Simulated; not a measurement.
# Mn4GdLi, HSE06: a self-consistent calculation at fixed positions

Program: an electronic-structure code (development build), plane waves with its own PAW datasets. The cell is a known structure type with other elements put in, at an estimated volume. It was generated, and needn't be a real material.

## Input

Lengths are in Å, energies in eV and positions fractional. Keys for the starting density, mixing and convergence are left out.

```yaml
crystal:
  lattice:
    - [4.07948506, 0.0, 0.0]
    - [-2.03974253, 3.53293936, 0.0]
    - [0.0, 0.0, 6.49383554]
  atoms:
    - { symbol: Mn, position: [0.6667, 0.3333, 0.22249], spin: 4.5 }
    - { symbol: Mn, position: [0.6666, 0.3333, 0.77751], spin: 4.5 }
    - { symbol: Mn, position: [0.3333, 0.6667, 0.30839], spin: 4.5 }
    - { symbol: Mn, position: [0.3334, 0.6667, 0.69161], spin: 4.5 }
    - { symbol: Gd, position: [0.0, 0.0, 0.0], spin: 7.0 }
    - { symbol: Li, position: [0.0, 0.0, 0.5] }
kpoints:
  mp_grid: { grid: [5, 5, 3], shift: [0, 0, 0] }
magnetization:
  spin_polarized: true
scf:
  occupations: { method: fermi_dirac }
hamiltonian:
  pseudopotentials: { kind: paw }
  xc: hse06
basis:
  ecutwfc: 420
```

## Result

- Free energy: -25127.9447 eV per cell, -4187.9908 eV per atom (its zero depends on the PAW datasets)
- Energy extrapolated to zero smearing: -25127.8937 eV per cell
- Valence electrons: 81
- k-points at the start of the run: 24
- Spin: collinear
- Total spin moment of the cell: about 7.5 μB

Electrons near each atom are the smooth valence density's integral over a sphere (radii in Å: Mn 1.40, Gd 1.40, Li 1.40). The spheres may overlap, only waves up to 11 Å⁻¹ are summed, and the values aren't ionic charges. The spin moments are the program's own, from other spheres that don't overlap.

| Atom | Electrons | Spin moment, μB |
|---|---|---|
| Mn 1 | 14.55 | -3.66 |
| Mn 2 | 14.55 | 3.70 |
| Mn 3 | 14.47 | 3.88 |
| Mn 4 | 14.47 | -3.86 |
| Gd 5 | 16.04 | 7.11 |
| Li 6 | 3.13 | -0.01 |

Long-wave Fourier components of the smooth valence density, as its integral over the cell times exp(-iG·r), in electrons:

| h k l | d, Å | Re | Im |
|---|---|---|---|
| 0 0 1 | 6.494 | 7.88 | 0.00 |
| 0 1 0 | 3.533 | -8.60 | -0.04 |
| 1 0 0 | 3.533 | -8.61 | 0.04 |
| 1 -1 0 | 3.533 | -8.61 | -0.04 |
| 0 0 2 | 3.247 | -23.4 | 0.01 |
| 0 1 1 | 3.103 | 10.7 | -9.67 |
| 0 1 -1 | 3.103 | 10.7 | -9.66 |
| 1 0 1 | 3.103 | 10.7 | 9.66 |
| 1 0 -1 | 3.103 | 10.7 | 9.68 |
| 1 -1 1 | 3.103 | 10.7 | -9.66 |
| 1 -1 -1 | 3.103 | 10.7 | -9.68 |
| 0 1 2 | 2.391 | 24.6 | 3.02 |
| 0 1 -2 | 2.391 | 24.6 | 3.02 |
| 1 0 2 | 2.391 | 24.6 | -3.02 |

This state isn't known to be the ground state.
